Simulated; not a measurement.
# Cu4Sb4S8, PBEsol: a self-consistent calculation at fixed positions

Program: an electronic-structure code (development build), plane waves with its own PAW datasets. The cell is strained, with displaced atoms. It was generated, and needn't be a real material.

## Input

Lengths are in Å, energies in eV and positions fractional. Keys for the starting density, mixing and convergence are left out.

```yaml
crystal:
  lattice:
    - [6.053753, 0.075754, 0.060271]
    - [0.047781, 3.850513, -0.10123]
    - [0.145169, -0.386565, 14.713946]
  atoms:
    - { symbol: Cu, position: [0.738667, 0.72963, 0.178758] }
    - { symbol: Cu, position: [0.745025, 0.298522, 0.67903] }
    - { symbol: Cu, position: [0.235403, 0.732923, 0.327106] }
    - { symbol: Cu, position: [0.26822, 0.224629, 0.84372] }
    - { symbol: Sb, position: [0.254164, 0.225856, 0.058943] }
    - { symbol: Sb, position: [0.26268, 0.733059, 0.569168] }
    - { symbol: Sb, position: [0.759497, 0.248584, 0.42968] }
    - { symbol: Sb, position: [0.781279, 0.763556, 0.93993] }
    - { symbol: S, position: [0.628881, 0.232098, 0.094957] }
    - { symbol: S, position: [0.891265, 0.725006, 0.608291] }
    - { symbol: S, position: [0.100553, 0.260047, 0.401746] }
    - { symbol: S, position: [0.360495, 0.767522, 0.911802] }
    - { symbol: S, position: [0.098483, 0.818201, 0.184769] }
    - { symbol: S, position: [0.367924, 0.269584, 0.689] }
    - { symbol: S, position: [0.594502, 0.737896, 0.323234] }
    - { symbol: S, position: [0.871326, 0.301981, 0.822366] }
kpoints:
  mp_grid: { grid: [3, 5, 2], shift: [0.0, 0.5, 0.0] }
magnetization:
  spin_polarized: false
scf:
  occupations: { method: fermi_dirac, width: 0.0124 }
  lower_state_search: "off"
hamiltonian:
  pseudopotentials: { kind: paw }
  xc: pbesol
basis:
  ecutwfc: 420
```

## Result

- Free energy: -59068.9576 eV per cell, -3691.8098 eV per atom (its zero depends on the PAW datasets)
- Energy extrapolated to zero smearing: -59068.9576 eV per cell
- Valence electrons: 184
- k-points at the start of the run: 16
- Spin: not polarised

Electrons near each atom are the smooth valence density's integral over a sphere (radii in Å: Cu 1.40, Sb 1.40, S 1.32). The spheres may overlap, only waves up to 11 Å⁻¹ are summed, and the values aren't ionic charges.

| Atom | Electrons |
|---|---|
| Cu 1 | 18.73 |
| Cu 2 | 18.76 |
| Cu 3 | 18.79 |
| Cu 4 | 18.76 |
| Sb 5 | 12.99 |
| Sb 6 | 13.00 |
| Sb 7 | 13.24 |
| Sb 8 | 12.93 |
| S 9 | 5.40 |
| S 10 | 5.46 |
| S 11 | 5.63 |
| S 12 | 5.43 |
| S 13 | 5.31 |
| S 14 | 5.29 |
| S 15 | 5.37 |
| S 16 | 5.34 |

Long-wave Fourier components of the smooth valence density, as the integral over the cell of the density times exp(-iG·r), in electrons:

| h k l | d, Å | Re | Im |
|---|---|---|---|
| 0 0 1 | 14.696 | 3.05 | -0.84 |
| 0 0 2 | 7.348 | -9.68 | 4.08 |
| 1 0 0 | 6.051 | 0.98 | -0.25 |
| 1 0 1 | 5.637 | -4.43 | -3.46 |
| 1 0 -1 | 5.555 | -6.11 | 0.29 |
| 0 0 3 | 4.899 | 6.13 | 4.63 |
| 1 0 2 | 4.720 | 26.4 | -2.47 |
| 1 0 -2 | 4.624 | -22.9 | -8.46 |
| 1 0 3 | 3.847 | 4.76 | -0.11 |
| 0 1 0 | 3.846 | -4.95 | 0.55 |
| 0 1 -1 | 3.769 | -34.7 | -0.45 |
| 1 0 -3 | 3.769 | -10.2 | -2.29 |
| 0 0 4 | 3.674 | -37.8 | 6.29 |
| 0 1 1 | 3.673 | 50.7 | -5.12 |

This state isn't known to be the ground state.
